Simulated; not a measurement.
# YO6Ba2Nb, a composed functional: a self-consistent calculation at fixed positions

Program: an electronic-structure code (development build), plane waves with its own PAW datasets. The cell is strained, with displaced atoms. It was generated, and needn't be a real material.

## Input

Lengths are in Å, energies in eV and positions fractional. Keys for the starting density, mixing and convergence are left out.

```yaml
crystal:
  lattice:
    - [-0.029352, 4.296594, 4.303179]
    - [4.2324, -0.000404, 4.274231]
    - [4.246106, 4.281352, -0.014109]
  atoms:
    - { symbol: "Y", position: [0.00146, 0.976536, 0.019681] }
    - { symbol: O, position: [0.722581, 0.278282, 0.263934] }
    - { symbol: O, position: [0.283986, 0.719638, 0.259184] }
    - { symbol: O, position: [0.260342, 0.738128, 0.732374] }
    - { symbol: O, position: [0.715042, 0.289098, 0.737858] }
    - { symbol: O, position: [0.249619, 0.269525, 0.735892] }
    - { symbol: O, position: [0.733234, 0.753337, 0.241298] }
    - { symbol: Ba, position: [0.243135, 0.257436, 0.250422] }
    - { symbol: Ba, position: [0.75413, 0.742454, 0.750756] }
    - { symbol: Nb, position: [0.500167, 0.504034, 0.499429] }
kpoints:
  mp_grid: { grid: [4, 4, 4], shift: [0.0, 0.0, 0.5] }
magnetization:
  spin_polarized: false
scf:
  occupations: { method: gaussian, width: 0.0783 }
  lower_state_search: "off"
hamiltonian:
  pseudopotentials: { kind: paw }
  xc:
    exchange: { pbe: { weight: 1.0, kappa: 1.032, mu: 0.1948 } }
    correlation: pbe
basis:
  ecutwfc: 420
```

## Result

- Free energy: -23643.7672 eV per cell, -2364.3767 eV per atom (its zero depends on the PAW datasets)
- Energy extrapolated to zero smearing: -23643.7672 eV per cell
- Valence electrons: 80
- k-points at the start of the run: 32
- Spin: not polarised

Electrons near each atom are the smooth valence density's integral over a sphere (radii in Å: Y 1.40, O 0.95, Ba 1.40, Nb 1.40). The spheres may overlap, only waves up to 11 Å⁻¹ are summed, and the values aren't ionic charges.

| Atom | Electrons |
|---|---|
| Y 1 | 9.11 |
| O 2 | 5.70 |
| O 3 | 5.73 |
| O 4 | 5.71 |
| O 5 | 5.69 |
| O 6 | 5.65 |
| O 7 | 5.71 |
| Ba 8 | 7.34 |
| Ba 9 | 7.34 |
| Nb 10 | 12.02 |

Long-wave Fourier components of the smooth valence density, as the integral over the cell of the density times exp(-iG·r), in electrons:

| h k l | d, Å | Re | Im |
|---|---|---|---|
| 1 0 0 | 4.970 | -5.59 | -0.19 |
| 0 0 1 | 4.946 | -3.81 | -1.00 |
| 0 1 0 | 4.925 | -6.79 | 1.55 |
| 1 1 1 | 4.925 | -4.44 | 0.25 |
| 1 1 0 | 4.296 | 15.6 | 0.62 |
| 1 0 1 | 4.289 | 16.0 | 0.93 |
| 0 1 1 | 4.254 | 15.8 | 0.24 |
| 2 1 1 | 3.040 | 10.4 | -0.29 |
| 1 0 -1 | 3.038 | 9.97 | 0.40 |
| 0 1 -1 | 3.030 | 10.1 | 2.35 |
| 1 -1 0 | 3.026 | 10.8 | -0.67 |
| 1 1 2 | 3.015 | 9.90 | 0.27 |
| 1 2 1 | 3.007 | 9.81 | 0.70 |
| 2 1 0 | 2.598 | -2.72 | 0.73 |

This state isn't known to be the ground state.
